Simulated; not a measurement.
# S4Sb4I4, PBEsol: a self-consistent calculation at fixed positions

Program: an electronic-structure code (development build), plane waves with its own PAW datasets. The cell matches entry 1537520 of the Crystallography Open Database, at 1.018 times its volume per atom.

## Input

Lengths are in Å, energies in eV and positions fractional. Keys for the starting density, mixing and convergence are left out.

```yaml
crystal:
  lattice:
    - [8.57219382, 0.0, 0.0]
    - [0.0, 10.19205673, 0.0]
    - [0.0, 0.0, 4.12511674]
  atoms:
    - { symbol: S, position: [0.8404, 0.0498, 0.25] }
    - { symbol: S, position: [0.1596, 0.9502, 0.75] }
    - { symbol: S, position: [0.3404, 0.4502, 0.25] }
    - { symbol: S, position: [0.6596, 0.5498, 0.75] }
    - { symbol: Sb, position: [0.1189, 0.1243, 0.25] }
    - { symbol: Sb, position: [0.8811, 0.8757, 0.75] }
    - { symbol: Sb, position: [0.6189, 0.3757, 0.25] }
    - { symbol: Sb, position: [0.3811, 0.6243, 0.75] }
    - { symbol: I, position: [0.508, 0.8276, 0.25] }
    - { symbol: I, position: [0.492, 0.1724, 0.75] }
    - { symbol: I, position: [0.008, 0.6724, 0.25] }
    - { symbol: I, position: [0.992, 0.3276, 0.75] }
kpoints:
  mp_grid: { grid: [2, 2, 4], shift: [0.5, 0.5, 0.5] }
magnetization:
  spin_polarized: false
scf:
  occupations: { method: fermi_dirac }
  lower_state_search: "off"
hamiltonian:
  pseudopotentials: { kind: paw }
  xc: pbesol
basis:
  ecutwfc: 420
```

## Result

- Free energy: -58905.0389 eV per cell, -4908.7532 eV per atom (its zero depends on the PAW datasets)
- Energy extrapolated to zero smearing: -58905.0389 eV per cell
- Valence electrons: 152
- k-points at the start of the run: 2
- Spin: not polarised

Electrons near each atom are the smooth valence density's integral over a sphere (radii in Å: S 1.32, Sb 1.40, I 1.40). The spheres may overlap, only waves up to 11 Å⁻¹ are summed, and the values aren't ionic charges.

| Atom | Electrons |
|---|---|
| S 1 | 5.22 |
| S 2 | 5.22 |
| S 3 | 5.22 |
| S 4 | 5.22 |
| Sb 5 | 12.88 |
| Sb 6 | 12.88 |
| Sb 7 | 12.88 |
| Sb 8 | 12.88 |
| I 9 | 15.05 |
| I 10 | 15.05 |
| I 11 | 15.05 |
| I 12 | 15.05 |

Long-wave Fourier components of the smooth valence density, as its integral over the cell times exp(-iG·r), in electrons:

| h k l | d, Å | Re | Im |
|---|---|---|---|
| 1 1 0 | 6.560 | 9.31 | 0.00 |
| 1 -1 0 | 6.560 | 9.31 | 0.00 |
| 0 2 0 | 5.096 | -16.3 | 0.00 |
| 1 2 0 | 4.380 | -24.4 | 0.00 |
| 1 -2 0 | 4.380 | 24.4 | 0.00 |
| 2 0 0 | 4.286 | 47.8 | 0.00 |
| 2 1 0 | 3.951 | -21.2 | 0.00 |
| 2 -1 0 | 3.951 | 21.2 | 0.00 |
| 0 1 1 | 3.824 | 9.05 | 0.00 |
| 0 1 -1 | 3.824 | -9.05 | 0.00 |
| 1 1 1 | 3.492 | -7.50 | 0.00 |
| 1 1 -1 | 3.492 | 7.50 | 0.00 |
| 1 -1 1 | 3.492 | -7.50 | 0.00 |
| 1 -1 -1 | 3.492 | 7.50 | 0.00 |

This state isn't known to be the ground state.
